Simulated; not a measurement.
# H4Cl4O6Mo2, r2SCAN: a self-consistent calculation at fixed positions

Program: an electronic-structure code (development build), plane waves with its own PAW datasets. The cell comes from a database entry, at a slightly scaled volume.

## Input

Lengths are in Å, energies in eV and positions fractional. Keys for the starting density, mixing and convergence are left out.

```yaml
crystal:
  lattice:
    - [9.236431, 0.0, 0.0]
    - [0.0, 3.89271, 0.0]
    - [0.0, 0.0, 6.917817]
  atoms:
    - { symbol: H, position: [0.117324, 0.215257, 0.041424] }
    - { symbol: H, position: [0.382676, 0.784743, 0.541424] }
    - { symbol: H, position: [0.882676, 0.215257, 0.041424] }
    - { symbol: H, position: [0.617324, 0.784743, 0.541424] }
    - { symbol: Cl, position: [0.2487, 0.2325, 0.1954] }
    - { symbol: Cl, position: [0.2513, 0.7675, 0.6954] }
    - { symbol: Cl, position: [0.7513, 0.2325, 0.1954] }
    - { symbol: Cl, position: [0.7487, 0.7675, 0.6954] }
    - { symbol: O, position: [0.0, 0.748, 0.213] }
    - { symbol: O, position: [0.5, 0.252, 0.713] }
    - { symbol: O, position: [0.0, 0.274, 0.49] }
    - { symbol: O, position: [0.5, 0.726, 0.99] }
    - { symbol: O, position: [0.0, 0.256, 0.919] }
    - { symbol: O, position: [0.5, 0.744, 0.419] }
    - { symbol: Mo, position: [0.0, 0.3215, 0.25] }
    - { symbol: Mo, position: [0.5, 0.6785, 0.75] }
kpoints:
  mp_grid: { grid: [2, 5, 3], shift: [0.0, 0.5, 0.5] }
magnetization:
  spin_polarized: false
scf:
  occupations: { method: fermi_dirac }
  lower_state_search: "off"
hamiltonian:
  pseudopotentials: { kind: paw }
  xc: r2scan
basis:
  ecutwfc: 500
```

## Result

- Free energy: -17741.6030 eV per cell, -1108.8502 eV per atom (its zero depends on the PAW datasets)
- Energy extrapolated to zero smearing: -17741.6022 eV per cell
- Valence electrons: 96
- k-points at the start of the run: 12
- Spin: not polarised

Electrons near each atom are the smooth valence density's integral over a sphere (radii in Å: H 0.66, Cl 1.28, O 0.95, Mo 1.40). The spheres may overlap, only waves up to 11 Å⁻¹ are summed, and the values aren't ionic charges.

| Atom | Electrons |
|---|---|
| H 1 | 0.66 |
| H 2 | 0.66 |
| H 3 | 0.66 |
| H 4 | 0.66 |
| Cl 5 | 6.27 |
| Cl 6 | 6.27 |
| Cl 7 | 6.27 |
| Cl 8 | 6.27 |
| O 9 | 5.84 |
| O 10 | 5.84 |
| O 11 | 5.72 |
| O 12 | 5.72 |
| O 13 | 5.53 |
| O 14 | 5.53 |
| Mo 15 | 14.21 |
| Mo 16 | 14.21 |

Long-wave Fourier components of the smooth valence density, as its integral over the cell times exp(-iG·r), in electrons:

| h k l | d, Å | Re | Im |
|---|---|---|---|
| 1 0 1 | 5.537 | 3.71 | -29.0 |
| 1 0 -1 | 5.537 | 3.71 | 29.0 |
| 2 0 0 | 4.618 | 32.2 | 0.00 |
| 0 1 0 | 3.893 | -7.59 | 0.00 |
| 1 1 0 | 3.587 | 0.00 | -27.5 |
| 1 -1 0 | 3.587 | 0.00 | 27.5 |
| 0 0 2 | 3.459 | -21.5 | -6.45 |
| 0 1 1 | 3.393 | -17.4 | -4.39 |
| 0 1 -1 | 3.393 | 17.4 | -4.39 |
| 1 1 1 | 3.184 | 1.37 | 6.92 |
| 1 1 -1 | 3.184 | 1.37 | -6.92 |
| 1 -1 1 | 3.184 | 1.37 | 6.92 |
| 1 -1 -1 | 3.184 | 1.37 | -6.92 |
| 2 1 0 | 2.976 | -9.77 | 0.00 |

This state isn't known to be the ground state.
